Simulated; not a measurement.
# Ir2Bi2F2Ca2, r2SCAN: a self-consistent calculation at fixed positions

Program: an electronic-structure code (development build), plane waves with its own PAW datasets. The cell is a known structure type with other elements put in, at an estimated volume. It was generated, and needn't be a real material.

## Input

Lengths are in Å, energies in eV and positions fractional. Keys for the starting density, mixing and convergence are left out.

```yaml
crystal:
  lattice:
    - [2.75484, 2.75484, 0.0]
    - [2.75484, -2.75484, 0.0]
    - [0.0, 0.0, -13.969507]
  atoms:
    - { symbol: Ir, position: [0.25, 0.25, 0.0] }
    - { symbol: Ir, position: [0.75, 0.75, 0.0] }
    - { symbol: Bi, position: [0.25, 0.75, 0.9051] }
    - { symbol: Bi, position: [0.75, 0.25, 0.0949] }
    - { symbol: F, position: [0.25, 0.25, 0.5] }
    - { symbol: F, position: [0.75, 0.75, 0.5] }
    - { symbol: Ca, position: [0.25, 0.75, 0.5994] }
    - { symbol: Ca, position: [0.75, 0.25, 0.4006] }
kpoints:
  mp_grid: { grid: [5, 5, 2], shift: [0.5, 0.5, 0.0] }
magnetization:
  spin_polarized: false
scf:
  occupations: { method: fermi_dirac }
  lower_state_search: "off"
hamiltonian:
  pseudopotentials: { kind: paw }
  xc: r2scan
basis:
  ecutwfc: 500
```

## Result

- Free energy: -53980.7824 eV per cell, -6747.5978 eV per atom (its zero depends on the PAW datasets)
- Energy extrapolated to zero smearing: -53980.7282 eV per cell
- Valence electrons: 98
- k-points at the start of the run: 12
- Spin: not polarised

Electrons near each atom are the smooth valence density's integral over a sphere (radii in Å: Ir 1.40, Bi 1.40, F 0.96, Ca 1.40). The spheres may overlap, only waves up to 11 Å⁻¹ are summed, and the values aren't ionic charges.

| Atom | Electrons |
|---|---|
| Ir 1 | 17.05 |
| Ir 2 | 17.05 |
| Bi 3 | 13.82 |
| Bi 4 | 13.82 |
| F 5 | 6.75 |
| F 6 | 6.75 |
| Ca 7 | 8.32 |
| Ca 8 | 8.32 |

Long-wave Fourier components of the smooth valence density, as its integral over the cell times exp(-iG·r), in electrons:

| h k l | d, Å | Re | Im |
|---|---|---|---|
| 0 0 1 | 13.970 | 27.7 | 0.00 |
| 0 0 2 | 6.985 | 59.1 | 0.00 |
| 0 0 3 | 4.657 | 13.6 | 0.00 |
| 0 1 1 | 3.753 | -18.4 | 0.00 |
| 0 1 -1 | 3.753 | 18.4 | 0.00 |
| 1 0 1 | 3.753 | 18.4 | 0.00 |
| 1 0 -1 | 3.753 | -18.4 | 0.00 |
| 0 0 4 | 3.492 | 11.5 | 0.00 |
| 0 1 2 | 3.402 | -5.12 | 0.00 |
| 0 1 -2 | 3.402 | 5.12 | 0.00 |
| 1 0 2 | 3.402 | 5.12 | 0.00 |
| 1 0 -2 | 3.402 | -5.12 | 0.00 |
| 0 1 3 | 2.988 | -26.0 | 0.00 |
| 0 1 -3 | 2.988 | 26.0 | 0.00 |

This state isn't known to be the ground state.
